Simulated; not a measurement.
# CIr2B2Ce, RPBE with spin-orbit coupling: a self-consistent calculation at fixed positions

Program: an electronic-structure code (development build), plane waves with its own PAW datasets. The cell is a known structure type with other elements put in, then strained and with its atoms displaced. It was generated, and needn't be a real material.

## Input

Lengths are in Å, energies in eV and positions fractional. Keys for the starting density, mixing and convergence are left out.

```yaml
crystal:
  lattice:
    - [-0.020814, 3.944963, 0.006543]
    - [3.965184, -0.020814, 0.009396]
    - [1.959745, 1.953411, -5.190929]
  atoms:
    - { symbol: C, position: [0.995094, 0.008092, 0.998873] }
    - { symbol: Ir, position: [0.716095, 0.239254, 0.54966], spin: 1, spin_axis: [0.33316, 0.33208, -0.88246] }
    - { symbol: Ir, position: [0.280176, 0.760133, 0.478252], spin: 1, spin_axis: [0.33316, 0.33208, -0.88246] }
    - { symbol: B, position: [0.121974, 0.167924, 0.692271] }
    - { symbol: B, position: [0.851991, 0.805362, 0.293235] }
    - { symbol: Ce, position: [0.483828, 0.533834, 0.023057], spin: 1, spin_axis: [0.33316, 0.33208, -0.88246] }
kpoints:
  mp_grid: { grid: [5, 5, 4], shift: [0.5, 0.0, 0.0] }
magnetization:
  noncollinear: true
  spin_orbit: true
scf:
  occupations: { method: fermi_dirac }
hamiltonian:
  pseudopotentials: { kind: paw_fr }
  xc: rpbe
basis:
  ecutwfc: 420
```

## Result

- Free energy: -31121.3011 eV per cell, -5186.8835 eV per atom (its zero depends on the PAW datasets)
- Energy extrapolated to zero smearing: -31121.2281 eV per cell
- Valence electrons: 56
- k-points at the start of the run: 100
- Spin: spinor wavefunctions, with every site's spin moment under 0.01 μB

Electrons near each atom are the smooth valence density's integral over a sphere (radii in Å: C 1.06, Ir 1.40, B 1.15, Ce 1.40). The spheres may overlap, only waves up to 11 Å⁻¹ are summed, and the values aren't ionic charges.

| Atom | Electrons |
|---|---|
| C 1 | 3.98 |
| Ir 2 | 16.27 |
| Ir 3 | 16.21 |
| B 4 | 3.43 |
| B 5 | 3.32 |
| Ce 6 | 9.32 |

Long-wave Fourier components of the smooth valence density, as its integral over the cell times exp(-iG·r), in electrons:

| h k l | d, Å | Re | Im |
|---|---|---|---|
| 0 0 1 | 5.199 | -17.1 | 1.13 |
| 0 1 0 | 3.711 | -0.13 | 1.30 |
| 0 1 1 | 3.699 | 3.46 | 2.08 |
| 1 0 0 | 3.692 | -5.65 | -0.39 |
| 1 0 1 | 3.684 | -2.05 | 0.65 |
| 1 -1 0 | 2.811 | -10.0 | 1.31 |
| 1 1 1 | 2.782 | -9.95 | 0.86 |
| 0 1 -1 | 2.616 | -8.39 | -0.37 |
| 1 0 -1 | 2.608 | 3.76 | -0.20 |
| 0 1 2 | 2.603 | -9.03 | 2.34 |
| 0 0 2 | 2.599 | 18.5 | -3.77 |
| 1 0 2 | 2.599 | 0.77 | -0.31 |
| 1 -1 1 | 2.474 | 19.6 | -0.60 |
| 1 -1 -1 | 2.472 | 19.3 | 2.87 |

This state isn't known to be the ground state. An open f shell has many self-consistent states, and a run often ends in a higher one.
